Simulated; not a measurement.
# B2Rh3Ce, PBE: a self-consistent calculation at fixed positions

Program: an electronic-structure code (development build), plane waves with its own PAW datasets. The cell matches entry 1510972 of the Crystallography Open Database, at 0.961 times its volume per atom.

## Input

Lengths are in Å, energies in eV and positions fractional. Keys for the starting density, mixing and convergence are left out.

```yaml
crystal:
  lattice:
    - [5.42582716, 0.0, 0.0]
    - [-2.71291358, 4.69890051, 0.0]
    - [0.0, 0.0, 3.04394922]
  atoms:
    - { symbol: B, position: [0.3333, 0.6667, 0.0] }
    - { symbol: B, position: [0.6666, 0.3333, 0.0] }
    - { symbol: Rh, position: [0.5, 0.0, 0.5], spin: 1.0 }
    - { symbol: Rh, position: [0.5, 0.5, 0.5], spin: -1.0 }
    - { symbol: Rh, position: [0.0, 0.5, 0.5], spin: 1.0 }
    - { symbol: Ce, position: [0.0, 0.0, 0.0], spin: -1.0 }
kpoints:
  mp_grid: { grid: [4, 4, 6], shift: [0.0, 0.0, 0.0] }
magnetization:
  spin_polarized: true
scf:
  occupations: { method: fermi_dirac, width: 0.0507 }
  lower_state_search: "off"
hamiltonian:
  pseudopotentials: { kind: paw }
  xc: pbe
basis:
  ecutwfc: 420
```

## Result

- Free energy: -26100.2041 eV per cell, -4350.0340 eV per atom (its zero depends on the PAW datasets)
- Energy extrapolated to zero smearing: -26100.1886 eV per cell
- Valence electrons: 69
- k-points at the start of the run: 40
- Spin: collinear
- Total spin moment of the cell: about -0.6 μB

Electrons near each atom are the smooth valence density's integral over a sphere (radii in Å: B 1.15, Rh 1.40, Ce 1.40). The spheres may overlap, only waves up to 11 Å⁻¹ are summed, and the values aren't ionic charges. The spin moments are the program's own, from other spheres that don't overlap.

| Atom | Electrons | Spin moment, μB |
|---|---|---|
| B 1 | 3.10 | 0.01 |
| B 2 | 3.10 | 0.01 |
| Rh 3 | 16.72 | 0.02 |
| Rh 4 | 16.72 | 0.02 |
| Rh 5 | 16.72 | 0.02 |
| Ce 6 | 9.51 | -0.54 |

Long-wave Fourier components of the smooth valence density, as its integral over the cell times exp(-iG·r), in electrons:

| h k l | d, Å | Re | Im |
|---|---|---|---|
| 1 0 0 | 4.699 | -8.20 | 0.00 |
| 1 -1 0 | 4.699 | -8.20 | 0.00 |
| 0 1 0 | 4.699 | -8.20 | 0.00 |
| 0 0 1 | 3.044 | -25.0 | 0.00 |
| 2 -1 0 | 2.713 | -3.87 | 0.00 |
| 1 1 0 | 2.713 | -3.87 | 0.00 |
| 1 -2 0 | 2.713 | -3.87 | 0.00 |
| 1 0 1 | 2.555 | 11.4 | 0.00 |
| 1 0 -1 | 2.555 | 11.4 | 0.00 |
| 1 -1 1 | 2.555 | 11.4 | 0.00 |
| 1 -1 -1 | 2.555 | 11.4 | 0.00 |
| 0 1 1 | 2.555 | 11.4 | 0.00 |
| 0 1 -1 | 2.555 | 11.4 | 0.00 |
| 2 0 0 | 2.349 | 26.8 | 0.00 |

This state isn't known to be the ground state. An open f shell has many self-consistent states, and a run often ends in a higher one.
